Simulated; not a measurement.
# FeF3Na, PBE +U: a self-consistent calculation at fixed positions

Program: an electronic-structure code (development build), plane waves with its own PAW datasets. The cell is a known structure type with other elements put in, at an estimated volume. It was generated, and needn't be a real material.

## Input

Lengths are in Å, energies in eV and positions fractional. Keys for the starting density, mixing and convergence are left out.

```yaml
crystal:
  lattice:
    - [4.33840594, 0.0, 0.0]
    - [0.0, 4.33840594, 0.0]
    - [0.0, 0.0, 4.33840594]
  atoms:
    - { symbol: Fe, position: [0.0, 0.0, 0.0], spin: 4.0 }
    - { symbol: F, position: [0.5, 0.0, 0.0] }
    - { symbol: F, position: [0.0, 0.5, 0.0] }
    - { symbol: F, position: [0.0, 0.0, 0.5] }
    - { symbol: Na, position: [0.5, 0.5, 0.5] }
kpoints:
  mp_grid: { grid: [4, 4, 4], shift: [0.0, 0.0, 0.0] }
magnetization:
  spin_polarized: true
scf:
  occupations: { method: fermi_dirac }
hamiltonian:
  pseudopotentials: { kind: paw }
  xc: pbe
  hubbard:
    sites: [{ species: Fe, l: d, u_eff: 1.07 }]
    projectors: all-electron-ortho-atomic
basis:
  ecutwfc: 420
```

## Result

- Free energy: -8393.9309 eV per cell, -1678.7862 eV per atom (its zero depends on the PAW datasets)
- Energy extrapolated to zero smearing: -8393.9277 eV per cell
- Valence electrons: 46
- k-points at the start of the run: 36 (the crystal's symmetry wasn't imposed)
- Spin: collinear
- Total spin moment of the cell: about 4.0 μB

Electrons near each atom are the smooth valence density's integral over a sphere (radii in Å: Fe 1.40, F 0.96, Na 1.40). The spheres may overlap, only waves up to 11 Å⁻¹ are summed, and the values aren't ionic charges. The spin moments are the program's own, from other spheres that don't overlap.

| Atom | Electrons | Spin moment, μB |
|---|---|---|
| Fe 1 | 14.97 | 3.51 |
| F 2 | 6.68 | 0.05 |
| F 3 | 6.68 | 0.07 |
| F 4 | 6.68 | 0.07 |
| Na 5 | 8.05 | 0.00 |

Eigenvalues of the Hubbard occupation matrices (spin up; spin down):

- Fe 1 3d: 1.00 1.00 1.00 1.00 1.00; 0.04 0.04 0.08 0.09 0.99

Long-wave Fourier components of the smooth valence density, as the integral over the cell of the density times exp(-iG·r), in electrons:

| h k l | d, Å | Re | Im |
|---|---|---|---|
| 0 0 1 | 4.338 | 12.1 | 0.00 |
| 0 1 0 | 4.338 | 12.1 | 0.00 |
| 1 0 0 | 4.338 | 12.0 | 0.00 |
| 0 1 1 | 3.068 | 12.6 | 0.00 |
| 0 1 -1 | 3.068 | 12.4 | 0.00 |
| 1 0 1 | 3.068 | 12.5 | 0.00 |
| 1 0 -1 | 3.068 | 12.5 | 0.00 |
| 1 1 0 | 3.068 | 12.5 | 0.00 |
| 1 -1 0 | 3.068 | 12.5 | 0.00 |
| 1 1 1 | 2.505 | -10.6 | 0.00 |
| 1 1 -1 | 2.505 | -10.8 | 0.00 |
| 1 -1 1 | 2.505 | -10.8 | 0.00 |
| 1 -1 -1 | 2.505 | -10.6 | 0.00 |
| 0 0 2 | 2.169 | 27.8 | 0.00 |

This state isn't known to be the ground state.
